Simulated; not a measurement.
# N4Be4Ca2Sb, PBE: a self-consistent calculation at fixed positions

Program: an electronic-structure code (development build), plane waves with its own PAW datasets. The cell is a crystal's, with a point defect. It was generated, and needn't be a real material.

## Input

Lengths are in Å, energies in eV and positions fractional. Keys for the starting density, mixing and convergence are left out.

```yaml
crystal:
  lattice:
    - [-3.065438, 3.024064, 3.803539]
    - [3.068991, -2.985584, 3.775305]
    - [3.094911, 3.015057, -3.772432]
  atoms:
    - { symbol: "N", position: [0.317658, 0.844899, 0.198795] }
    - { symbol: "N", position: [0.83574, 0.688723, 0.494697] }
    - { symbol: "N", position: [0.640142, 0.180977, 0.815249] }
    - { symbol: "N", position: [0.148172, 0.34518, 0.504021] }
    - { symbol: Be, position: [0.901844, 0.353049, 0.264772] }
    - { symbol: Be, position: [0.404094, 0.124133, 0.502712] }
    - { symbol: Be, position: [0.123199, 0.608547, 0.728424] }
    - { symbol: Be, position: [0.62575, 0.866945, 0.465678] }
    - { symbol: Ca, position: [0.260797, 0.265791, 0.012689] }
    - { symbol: Ca, position: [0.767626, 0.783, 0.999645] }
    - { symbol: Sb, position: [0.223814, 0.844172, 0.535319] }
kpoints:
  mp_grid: { grid: [4, 4, 4], shift: [0.0, 0.5, 0.0] }
magnetization:
  spin_polarized: false
scf:
  occupations: { method: gaussian, width: 0.0157 }
hamiltonian:
  pseudopotentials: { kind: paw }
  xc: pbe
basis:
  ecutwfc: 420
```

## Result

- Free energy: -12024.4638 eV per cell, -1093.1331 eV per atom (its zero depends on the PAW datasets)
- Energy extrapolated to zero smearing: -12024.4635 eV per cell
- Valence electrons: 63
- k-points at the start of the run: 32
- Spin: not polarised

Electrons near each atom are the smooth valence density's integral over a sphere (radii in Å: N 1.02, Be 1.31, Ca 1.40, Sb 1.40). The spheres may overlap, only waves up to 11 Å⁻¹ are summed, and the values aren't ionic charges.

| Atom | Electrons |
|---|---|
| N 1 | 4.95 |
| N 2 | 4.89 |
| N 3 | 4.90 |
| N 4 | 4.99 |
| Be 5 | 3.20 |
| Be 6 | 4.29 |
| Be 7 | 3.09 |
| Be 8 | 3.05 |
| Ca 9 | 8.50 |
| Ca 10 | 8.47 |
| Sb 11 | 13.87 |

Long-wave Fourier components of the smooth valence density, as its integral over the cell times exp(-iG·r), in electrons:

| h k l | d, Å | Re | Im |
|---|---|---|---|
| 0 1 0 | 4.784 | 7.65 | 9.65 |
| 1 0 -1 | 4.780 | -3.58 | 11.6 |
| 1 0 0 | 4.747 | 2.52 | -12.1 |
| 0 1 -1 | 4.699 | -4.46 | -11.0 |
| 0 0 1 | 4.335 | -4.66 | 1.59 |
| 1 -1 0 | 4.293 | -0.54 | -7.58 |
| 1 1 -1 | 3.789 | -3.80 | 4.84 |
| 1 -1 -1 | 3.082 | 10.5 | 7.47 |
| 1 -1 1 | 3.019 | 13.8 | 3.77 |
| 1 1 0 | 2.864 | -7.20 | -0.57 |
| 2 0 -1 | 2.850 | -8.25 | 4.64 |
| 1 1 -2 | 2.842 | -8.23 | 2.65 |
| 0 2 -1 | 2.832 | -9.08 | -4.16 |
| 0 1 1 | 2.594 | 2.56 | -6.38 |

This state isn't known to be the ground state.
